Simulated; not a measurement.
# Na2O4Cu2, r2SCAN: a self-consistent calculation at fixed positions

Program: an electronic-structure code (development build), plane waves with its own PAW datasets. The cell matches entry 1529687 of the Crystallography Open Database, at 1.013 times its volume per atom.

## Input

Lengths are in Å, energies in eV and positions fractional. Keys for the starting density, mixing and convergence are left out.

```yaml
crystal:
  lattice:
    - [6.37818303, 2.75907231, 0.0]
    - [3.18909152, -1.37953616, 0.0]
    - [3.13508303, 0.0, -5.26604812]
  atoms:
    - { symbol: Na, position: [0.25, 0.5, 0.5] }
    - { symbol: Na, position: [0.75, 0.5, 0.5] }
    - { symbol: O, position: [0.1667, 0.3334, 0.2227] }
    - { symbol: O, position: [0.6667, 0.3334, 0.2227] }
    - { symbol: O, position: [0.3333, 0.6666, 0.7773] }
    - { symbol: O, position: [0.8333, 0.6666, 0.7773] }
    - { symbol: Cu, position: [0.0, 0.0, 0.0] }
    - { symbol: Cu, position: [0.5, 0.0, 0.0] }
kpoints:
  mp_grid: { grid: [4, 7, 4], shift: [0.5, 0.0, 0.0] }
magnetization:
  spin_polarized: true
scf:
  occupations: { method: fermi_dirac }
hamiltonian:
  pseudopotentials: { kind: paw }
  xc: r2scan
basis:
  ecutwfc: 500
```

## Result

- Free energy: -18512.8598 eV per cell, -2314.1075 eV per atom (its zero depends on the PAW datasets)
- Energy extrapolated to zero smearing: -18512.8575 eV per cell
- Valence electrons: 80
- k-points at the start of the run: 56
- Spin: collinear, with every site's spin moment under 0.01 μB

Electrons near each atom are the smooth valence density's integral over a sphere (radii in Å: Na 1.40, O 0.95, Cu 1.40). The spheres may overlap, only waves up to 11 Å⁻¹ are summed, and the values aren't ionic charges.

| Atom | Electrons |
|---|---|
| Na 1 | 8.42 |
| Na 2 | 8.42 |
| O 3 | 5.66 |
| O 4 | 5.66 |
| O 5 | 5.66 |
| O 6 | 5.66 |
| Cu 7 | 19.69 |
| Cu 8 | 19.69 |

Long-wave Fourier components of the smooth valence density, as its integral over the cell times exp(-iG·r), in electrons:

| h k l | d, Å | Re | Im |
|---|---|---|---|
| 0 0 1 | 5.266 | 22.1 | 0.00 |
| 2 1 1 | 3.189 | 30.0 | 0.00 |
| 2 1 0 | 2.740 | 31.9 | 0.00 |
| 2 1 2 | 2.716 | 52.7 | 0.00 |
| 0 0 2 | 2.633 | 24.1 | 0.00 |
| 0 1 0 | 2.464 | 6.18 | 0.00 |
| 2 0 0 | 2.464 | 6.18 | 0.00 |
| 0 1 1 | 2.460 | 23.8 | 0.00 |
| 2 0 1 | 2.460 | 23.8 | 0.00 |
| 0 1 -1 | 2.058 | 44.0 | 0.00 |
| 2 0 -1 | 2.058 | 44.0 | 0.00 |
| 0 1 2 | 2.050 | 14.6 | 0.00 |
| 2 0 2 | 2.050 | 14.6 | 0.00 |
| 2 1 -1 | 2.041 | 0.69 | 0.00 |

This state isn't known to be the ground state.
